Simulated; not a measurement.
# In5SbRh, a composed functional: a self-consistent calculation at fixed positions

Program: an electronic-structure code (development build), plane waves with its own PAW datasets. The cell is a known structure type with other elements put in, then strained and with its atoms displaced. It was generated, and needn't be a real material.

## Input

Lengths are in Å, energies in eV and positions fractional. Keys for the starting density, mixing and convergence are left out.

```yaml
crystal:
  lattice:
    - [4.761794, -0.107454, 0.001835]
    - [-0.107454, 4.522419, -0.114784]
    - [0.002972, -0.185894, 7.557608]
  atoms:
    - { symbol: In, position: [0.511073, 0.493048, 0.001409] }
    - { symbol: Sb, position: [0.982099, 0.004967, 0.996855] }
    - { symbol: Rh, position: [0.998297, 0.01792, 0.497539] }
    - { symbol: In, position: [0.476108, 0.989919, 0.299905] }
    - { symbol: In, position: [0.986222, 0.499631, 0.306568] }
    - { symbol: In, position: [0.494925, 0.004117, 0.705544] }
    - { symbol: In, position: [0.008916, 0.491007, 0.702714] }
kpoints:
  mp_grid: { grid: [2, 3, 2], shift: [0, 0, 0] }
magnetization:
  spin_polarized: false
scf:
  occupations: { method: fermi_dirac }
hamiltonian:
  pseudopotentials: { kind: paw }
  xc: { preset: r2scan0, exx: 0.293 }
basis:
  ecutwfc: 500
```

## Result

The hybrid ran on the mesh above. Its free energy and density were then corrected to a 4×4×3 mesh, by adding the change that an r2SCAN run showed between the two meshes.

- Free energy: -40970.7020 eV per cell, -5852.9574 eV per atom (its zero depends on the PAW datasets)
- Valence electrons: 97
- k-points at the start of the run: 8
- Spin: not polarised

Electrons near each atom are the smooth valence density's integral over a sphere (radii in Å: In 1.40, Sb 1.40, Rh 1.40). The spheres may overlap, only waves up to 11 Å⁻¹ are summed, and the values aren't ionic charges.

| Atom | Electrons |
|---|---|
| In 1 | 11.41 |
| Sb 2 | 12.98 |
| Rh 3 | 16.44 |
| In 4 | 11.42 |
| In 5 | 11.47 |
| In 6 | 11.42 |
| In 7 | 11.48 |

Long-wave Fourier components of the smooth valence density, as its integral over the cell times exp(-iG·r), in electrons:

| h k l | d, Å | Re | Im |
|---|---|---|---|
| 0 0 1 | 7.551 | -4.90 | 0.25 |
| 1 0 0 | 4.758 | 15.8 | 0.64 |
| 0 1 0 | 4.515 | 15.4 | -2.57 |
| 1 0 -1 | 4.027 | -12.5 | 2.03 |
| 1 0 1 | 4.024 | -12.1 | 2.20 |
| 0 1 -1 | 3.963 | -12.2 | 0.76 |
| 0 1 1 | 3.792 | -9.47 | 0.81 |
| 0 0 2 | 3.775 | 3.03 | 1.99 |
| 1 -1 0 | 3.353 | -3.51 | 0.94 |
| 1 1 0 | 3.202 | -3.14 | -3.08 |
| 1 -1 1 | 3.107 | 13.5 | -0.94 |
| 1 -1 -1 | 3.024 | 16.5 | -0.36 |
| 1 1 -1 | 2.987 | 16.9 | 2.85 |
| 0 1 -2 | 2.970 | 11.9 | -2.23 |

This state isn't known to be the ground state.
